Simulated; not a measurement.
# Si3In2Br2O5, r2SCAN: a self-consistent calculation at fixed positions

Program: an electronic-structure code (development build), plane waves with its own PAW datasets. The cell is a known structure type with other elements put in, then strained and with its atoms displaced. It was generated, and needn't be a real material.

## Input

Lengths are in Å, energies in eV and positions fractional. Keys for the starting density, mixing and convergence are left out.

```yaml
crystal:
  lattice:
    - [0.011847, 3.670412, 0.061952]
    - [3.762036, 0.011847, -0.123575]
    - [2.262424, 1.652887, -11.600527]
  atoms:
    - { symbol: Si, position: [0.47456, 0.548176, 0.005108] }
    - { symbol: Si, position: [0.320215, 0.390254, 0.322355] }
    - { symbol: Si, position: [0.659106, 0.646628, 0.685655] }
    - { symbol: In, position: [0.038455, 0.10229, 0.837057] }
    - { symbol: In, position: [0.928154, 0.899773, 0.161595] }
    - { symbol: Br, position: [0.232312, 0.198934, 0.589338] }
    - { symbol: Br, position: [0.786973, 0.765317, 0.411904] }
    - { symbol: O, position: [0.581891, 0.084661, 0.814484] }
    - { symbol: O, position: [0.127589, 0.607718, 0.810497] }
    - { symbol: O, position: [0.394806, 0.90551, 0.181901] }
    - { symbol: O, position: [0.956245, 0.44589, 0.167724] }
    - { symbol: O, position: [0.991826, 0.020407, 0.98667] }
kpoints:
  mp_grid: { grid: [5, 5, 2], shift: [0.5, 0.0, 0.5] }
magnetization:
  spin_polarized: false
scf:
  occupations: { method: gaussian, width: 0.0969 }
  lower_state_search: "off"
hamiltonian:
  pseudopotentials: { kind: paw }
  xc: r2scan
basis:
  ecutwfc: 500
```

## Result

- Free energy: -21555.0071 eV per cell, -1796.2506 eV per atom (its zero depends on the PAW datasets)
- Energy extrapolated to zero smearing: -21555.0071 eV per cell
- Valence electrons: 82
- k-points at the start of the run: 25
- Spin: not polarised

Electrons near each atom are the smooth valence density's integral over a sphere (radii in Å: Si 1.40, In 1.40, Br 1.40, O 0.95). The spheres may overlap, only waves up to 11 Å⁻¹ are summed, and the values aren't ionic charges.

| Atom | Electrons |
|---|---|
| Si 1 | 2.52 |
| Si 2 | 2.81 |
| Si 3 | 2.83 |
| In 4 | 13.73 |
| In 5 | 13.50 |
| Br 6 | 6.20 |
| Br 7 | 6.18 |
| O 8 | 5.95 |
| O 9 | 5.84 |
| O 10 | 5.94 |
| O 11 | 5.94 |
| O 12 | 5.91 |

Long-wave Fourier components of the smooth valence density, as its integral over the cell times exp(-iG·r), in electrons:

| h k l | d, Å | Re | Im |
|---|---|---|---|
| 0 0 1 | 11.546 | 18.1 | 1.00 |
| 0 0 2 | 5.773 | -14.8 | -0.36 |
| 0 0 3 | 3.849 | -26.9 | -1.64 |
| 0 1 1 | 3.746 | 21.8 | 1.85 |
| 0 1 0 | 3.669 | 17.1 | 1.74 |
| 1 0 0 | 3.642 | 19.8 | -1.26 |
| 1 0 1 | 3.605 | 17.9 | -0.55 |
| 0 1 2 | 3.466 | 3.43 | -0.48 |
| 1 0 -1 | 3.356 | 5.73 | 0.80 |
| 0 1 -1 | 3.292 | -0.94 | -1.57 |
| 1 0 2 | 3.270 | -1.25 | 1.37 |
| 0 1 3 | 3.012 | -3.01 | 1.36 |
| 1 0 -2 | 2.921 | -1.59 | 1.64 |
| 0 0 4 | 2.887 | -10.1 | 0.66 |

This state isn't known to be the ground state.
